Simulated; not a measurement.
# Pr4Co4Si2C2, r2SCAN: a self-consistent calculation at fixed positions

Program: an electronic-structure code (development build), plane waves with its own PAW datasets. The cell is a slab in vacuum. It was generated, and needn't be a real material.

## Input

Lengths are in Å, energies in eV and positions fractional. Keys for the starting density, mixing and convergence are left out.

```yaml
crystal:
  lattice:
    - [8.394273, 0.0, 0.0]
    - [2.401346, 5.699682, 0.0]
    - [0.0, 0.0, 11.907643]
  atoms:
    - { symbol: Pr, position: [0.634592, 0.187602, 0.123685] }
    - { symbol: Pr, position: [0.067464, 0.987332, 0.350135] }
    - { symbol: Pr, position: [0.966354, 0.531606, 0.14624] }
    - { symbol: Pr, position: [0.371587, 0.303745, 0.356755] }
    - { symbol: Co, position: [0.306815, 0.601839, 0.163069] }
    - { symbol: Co, position: [0.714575, 0.45009, 0.336347] }
    - { symbol: Co, position: [0.325977, 0.039176, 0.145098] }
    - { symbol: Co, position: [0.730188, 0.862129, 0.34443] }
    - { symbol: Si, position: [0.071771, 0.975764, 0.051742] }
    - { symbol: Si, position: [0.476139, 0.772628, 0.251917] }
    - { symbol: C, position: [0.295305, 0.358205, 0.130598] }
    - { symbol: C, position: [0.717797, 0.138629, 0.327345] }
kpoints:
  mp_grid: { grid: [3, 3, 1], shift: [0.5, 0.5, 0.0] }
magnetization:
  spin_polarized: false
scf:
  occupations: { method: fermi_dirac, width: 0.0158 }
  lower_state_search: standard
hamiltonian:
  pseudopotentials: { kind: paw }
  xc: r2scan
basis:
  ecutwfc: 500
```

## Result

- Free energy: -50089.4585 eV per cell, -4174.1215 eV per atom (its zero depends on the PAW datasets)
- Energy extrapolated to zero smearing: -50089.4238 eV per cell
- Valence electrons: 136
- k-points at the start of the run: 5
- Spin: not polarised

Electrons near each atom are the smooth valence density's integral over a sphere (radii in Å: Pr 1.40, Co 1.39, Si 1.40, C 1.06). The spheres may overlap, only waves up to 11 Å⁻¹ are summed, and the values aren't ionic charges.

| Atom | Electrons |
|---|---|
| Pr 1 | 10.40 |
| Pr 2 | 10.32 |
| Pr 3 | 10.32 |
| Pr 4 | 10.39 |
| Co 5 | 17.46 |
| Co 6 | 16.65 |
| Co 7 | 17.01 |
| Co 8 | 16.98 |
| Si 9 | 2.92 |
| Si 10 | 3.59 |
| C 11 | 4.13 |
| C 12 | 3.94 |

Long-wave Fourier components of the smooth valence density, as its integral over the cell times exp(-iG·r), in electrons:

| h k l | d, Å | Re | Im |
|---|---|---|---|
| 0 0 1 | 11.908 | 6.69 | -104 |
| 1 0 0 | 7.736 | -14.8 | -1.50 |
| 1 0 1 | 6.487 | -1.85 | -11.5 |
| 1 0 -1 | 6.487 | -1.82 | -38.3 |
| 0 0 2 | 5.954 | -35.7 | -3.33 |
| 1 1 0 | 5.785 | -0.05 | 8.05 |
| 0 1 0 | 5.700 | 1.89 | -5.18 |
| 1 1 1 | 5.203 | 3.73 | 2.40 |
| 1 1 -1 | 5.203 | -6.55 | 1.57 |
| 0 1 1 | 5.141 | -3.76 | -0.88 |
| 0 1 -1 | 5.141 | 0.37 | -3.00 |
| 1 0 2 | 4.718 | -32.7 | 2.53 |
| 1 0 -2 | 4.718 | 47.7 | -7.33 |
| 1 1 2 | 4.149 | 2.24 | 4.88 |

This state isn't known to be the ground state.
